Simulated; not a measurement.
# Zr2Ga2Zn4La2S2O2Ag2, a composed functional: a self-consistent calculation at fixed positions

Program: an electronic-structure code (development build), plane waves with its own PAW datasets. The cell is a stack of two films. It was generated, and needn't be a real material.

## Input

Lengths are in Å, energies in eV and positions fractional. Keys for the starting density, mixing and convergence are left out.

```yaml
crystal:
  lattice:
    - [4.487264, -0.095316, 0.037402]
    - [0.095316, -4.321801, -0.008721]
    - [0.137013, 0.031947, 16.131785]
  atoms:
    - { symbol: Zr, position: [0.842453, 0.435053, 0.16667] }
    - { symbol: Zr, position: [0.367961, 0.968818, 0.390421] }
    - { symbol: Ga, position: [0.330496, 0.947755, 0.171488] }
    - { symbol: Ga, position: [0.850422, 0.442579, 0.394729] }
    - { symbol: Zn, position: [0.826337, 0.950895, 0.051958] }
    - { symbol: Zn, position: [0.352128, 0.435998, 0.281347] }
    - { symbol: Zn, position: [0.353091, 0.46752, 0.055104] }
    - { symbol: Zn, position: [0.855418, 0.948879, 0.277041] }
    - { symbol: La, position: [0.170774, 0.034591, 0.747105] }
    - { symbol: La, position: [0.680189, 0.538921, 0.606579] }
    - { symbol: S, position: [0.167688, 0.025852, 0.509582] }
    - { symbol: S, position: [0.678596, 0.545345, 0.831648] }
    - { symbol: O, position: [0.152854, 0.550318, 0.677626] }
    - { symbol: O, position: [0.658153, 0.033982, 0.677886] }
    - { symbol: Ag, position: [0.162973, 0.54974, 0.936378] }
    - { symbol: Ag, position: [0.681123, 0.032719, 0.933356] }
kpoints:
  mp_grid: { grid: [4, 4, 2], shift: [0.0, 0.0, 0.5] }
magnetization:
  spin_polarized: false
scf:
  occupations: { method: fermi_dirac }
  lower_state_search: "off"
hamiltonian:
  pseudopotentials: { kind: paw }
  xc: { exchange: { slater: 0.61, rpbe: 0.39 }, correlation: lda }
basis:
  ecutwfc: 420
```

## Result

- Free energy: -59270.6737 eV per cell, -3704.4171 eV per atom (its zero depends on the PAW datasets)
- Energy extrapolated to zero smearing: -59270.6036 eV per cell
- Valence electrons: 182
- k-points at the start of the run: 16
- Spin: not polarised

Electrons near each atom are the smooth valence density's integral over a sphere (radii in Å: Zr 1.40, Ga 1.40, Zn 1.40, La 1.40, S 1.32, O 0.95, Ag 1.40). The spheres may overlap, only waves up to 11 Å⁻¹ are summed, and the values aren't ionic charges.

| Atom | Electrons |
|---|---|
| Zr 1 | 10.00 |
| Zr 2 | 10.29 |
| Ga 3 | 11.99 |
| Ga 4 | 11.91 |
| Zn 5 | 11.78 |
| Zn 6 | 11.39 |
| Zn 7 | 11.60 |
| Zn 8 | 11.39 |
| La 9 | 8.15 |
| La 10 | 8.15 |
| S 11 | 5.58 |
| S 12 | 5.24 |
| O 13 | 5.64 |
| O 14 | 5.64 |
| Ag 15 | 18.18 |
| Ag 16 | 18.29 |

Long-wave Fourier components of the smooth valence density, as its integral over the cell times exp(-iG·r), in electrons:

| h k l | d, Å | Re | Im |
|---|---|---|---|
| 0 0 1 | 16.130 | 28.5 | -19.6 |
| 0 0 2 | 8.065 | 2.14 | 8.32 |
| 0 0 3 | 5.377 | 27.2 | 11.2 |
| 1 0 0 | 4.484 | 1.14 | 2.19 |
| 1 0 1 | 4.339 | -3.89 | 0.82 |
| 0 1 0 | 4.319 | 1.32 | 1.03 |
| 1 0 -1 | 4.301 | 0.98 | -1.61 |
| 0 1 -1 | 4.177 | 4.87 | 5.89 |
| 0 1 1 | 4.167 | -1.33 | 2.54 |
| 0 0 4 | 4.032 | -7.50 | 26.1 |
| 1 0 2 | 3.947 | -2.58 | 8.45 |
| 1 0 -2 | 3.891 | 3.58 | 1.25 |
| 0 1 -2 | 3.814 | -7.60 | 3.59 |
| 0 1 2 | 3.800 | -1.76 | -0.24 |

This state isn't known to be the ground state.
